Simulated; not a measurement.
# Rb2S6Si, PBE: a self-consistent calculation at fixed positions

Program: an electronic-structure code (development build), plane waves with its own PAW datasets. The cell is a known structure type with other elements put in, at an estimated volume. It was generated, and needn't be a real material.

## Input

Lengths are in Å, energies in eV and positions fractional. Keys for the starting density, mixing and convergence are left out.

```yaml
crystal:
  lattice:
    - [6.453816, 0.0, 0.0]
    - [-3.226908, 5.589171, 0.0]
    - [0.0, 0.0, 5.311645]
  atoms:
    - { symbol: Rb, position: [0.3333, 0.6667, 0.695] }
    - { symbol: Rb, position: [0.6667, 0.3333, 0.305] }
    - { symbol: S, position: [0.144, 0.856, 0.213] }
    - { symbol: S, position: [0.144, 0.288, 0.213] }
    - { symbol: S, position: [0.712, 0.856, 0.213] }
    - { symbol: S, position: [0.856, 0.144, 0.787] }
    - { symbol: S, position: [0.288, 0.144, 0.787] }
    - { symbol: S, position: [0.856, 0.712, 0.787] }
    - { symbol: Si, position: [0.0, 0.0, 0.0] }
kpoints:
  mp_grid: { grid: [3, 3, 4], shift: [0.0, 0.0, 0.0] }
magnetization:
  spin_polarized: false
scf:
  occupations: { method: fermi_dirac }
  lower_state_search: "off"
hamiltonian:
  pseudopotentials: { kind: paw }
  xc: pbe
basis:
  ecutwfc: 420
```

## Result

- Free energy: -12580.3023 eV per cell, -1397.8114 eV per atom (its zero depends on the PAW datasets)
- Energy extrapolated to zero smearing: -12580.2337 eV per cell
- Valence electrons: 58
- k-points at the start of the run: 14
- Spin: not polarised

Electrons near each atom are the smooth valence density's integral over a sphere (radii in Å: Rb 1.40, S 1.32, Si 1.40). The spheres may overlap, only waves up to 11 Å⁻¹ are summed, and the values aren't ionic charges.

| Atom | Electrons |
|---|---|
| Rb 1 | 7.51 |
| Rb 2 | 7.51 |
| S 3 | 5.42 |
| S 4 | 5.42 |
| S 5 | 5.42 |
| S 6 | 5.42 |
| S 7 | 5.42 |
| S 8 | 5.42 |
| Si 9 | 6.59 |

Long-wave Fourier components of the smooth valence density, as its integral over the cell times exp(-iG·r), in electrons:

| h k l | d, Å | Re | Im |
|---|---|---|---|
| 0 1 0 | 5.589 | 5.36 | 0.00 |
| 1 0 0 | 5.589 | 5.36 | 0.00 |
| 1 -1 0 | 5.589 | 5.35 | 0.00 |
| 0 0 1 | 5.312 | 4.55 | 0.00 |
| 0 1 1 | 3.850 | 0.81 | 0.00 |
| 0 1 -1 | 3.850 | 9.99 | 0.00 |
| 1 0 1 | 3.850 | 9.99 | 0.00 |
| 1 0 -1 | 3.850 | 0.81 | 0.00 |
| 1 -1 1 | 3.850 | 0.82 | 0.00 |
| 1 -1 -1 | 3.850 | 9.99 | 0.00 |
| 1 1 0 | 3.227 | 5.70 | 0.00 |
| 1 -2 0 | 3.227 | 5.70 | 0.00 |
| 2 -1 0 | 3.227 | 5.70 | 0.00 |
| 0 2 0 | 2.795 | -8.97 | 0.00 |

This state isn't known to be the ground state.
